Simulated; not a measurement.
# Cr2F10Yb2, a composed functional: a self-consistent calculation at fixed positions

Program: an electronic-structure code (development build), plane waves with its own PAW datasets. The cell is a known structure type with other elements put in, then strained and with its atoms displaced. It was generated, and needn't be a real material.

## Input

Lengths are in Å, energies in eV and positions fractional. Keys for the starting density, mixing and convergence are left out.

```yaml
crystal:
  lattice:
    - [4.457543, 3.279606, -0.001981]
    - [4.427884, -3.238339, 0.01173]
    - [3.233557, 0.029414, -6.790752]
  atoms:
    - { symbol: Cr, position: [0.983257, 0.008087, 0.000691] }
    - { symbol: Cr, position: [0.94097, 0.052337, 0.480463] }
    - { symbol: F, position: [0.721154, 0.823578, 0.132992] }
    - { symbol: F, position: [0.236807, 0.274443, 0.371349] }
    - { symbol: F, position: [0.227871, 0.239619, 0.882268] }
    - { symbol: F, position: [0.794812, 0.762381, 0.597306] }
    - { symbol: Yb, position: [0.592992, 0.441251, 0.767853] }
    - { symbol: Yb, position: [0.499806, 0.532521, 0.198716] }
    - { symbol: F, position: [0.700551, 0.274337, 0.019893] }
    - { symbol: F, position: [0.695776, 0.334782, 0.436605] }
    - { symbol: F, position: [0.253873, 0.679499, 0.996355] }
    - { symbol: F, position: [0.319589, 0.741225, 0.490997] }
    - { symbol: F, position: [0.901942, 0.058282, 0.759768] }
    - { symbol: F, position: [0.036894, 0.927484, 0.245817] }
kpoints:
  mp_grid: { grid: [4, 4, 3], shift: [0.0, 0.0, 0.5] }
magnetization:
  spin_polarized: false
scf:
  occupations: { method: gaussian, width: 0.0224 }
  lower_state_search: standard
hamiltonian:
  pseudopotentials: { kind: paw }
  xc: { exchange: r2scan, correlation: pbesol }
basis:
  ecutwfc: 500
```

## Result

- Free energy: -42532.7329 eV per cell, -3038.0523 eV per atom (its zero depends on the PAW datasets)
- Energy extrapolated to zero smearing: -42532.7274 eV per cell
- Valence electrons: 146
- k-points at the start of the run: 26
- Spin: not polarised

Electrons near each atom are the smooth valence density's integral over a sphere (radii in Å: Cr 1.40, F 0.96, Yb 1.40). The spheres may overlap, only waves up to 11 Å⁻¹ are summed, and the values aren't ionic charges.

| Atom | Electrons |
|---|---|
| Cr 1 | 14.84 |
| Cr 2 | 14.24 |
| F 3 | 6.83 |
| F 4 | 6.77 |
| F 5 | 6.76 |
| F 6 | 6.82 |
| Yb 7 | 22.19 |
| Yb 8 | 22.28 |
| F 9 | 6.95 |
| F 10 | 6.85 |
| F 11 | 6.80 |
| F 12 | 6.71 |
| F 13 | 6.82 |
| F 14 | 6.82 |

Long-wave Fourier components of the smooth valence density, as its integral over the cell times exp(-iG·r), in electrons:

| h k l | d, Å | Re | Im |
|---|---|---|---|
| 0 0 1 | 6.794 | 9.62 | -5.83 |
| 1 0 0 | 5.076 | -8.20 | 18.2 |
| 0 1 0 | 5.044 | -8.83 | -7.17 |
| 1 0 1 | 4.737 | -18.1 | 0.76 |
| 0 1 1 | 4.691 | 8.38 | -0.81 |
| 1 1 1 | 4.373 | 10.7 | 1.30 |
| 1 1 0 | 4.013 | 69.8 | -0.81 |
| 1 0 -1 | 3.618 | 5.25 | -5.49 |
| 0 1 -1 | 3.615 | -16.6 | 0.28 |
| 1 1 2 | 3.413 | 0.50 | 4.32 |
| 0 0 2 | 3.397 | -0.15 | 0.11 |
| 1 0 2 | 3.268 | 48.2 | 1.45 |
| 1 -1 0 | 3.259 | 54.0 | 0.86 |
| 0 1 2 | 3.246 | 59.3 | 6.04 |

This state isn't known to be the ground state.
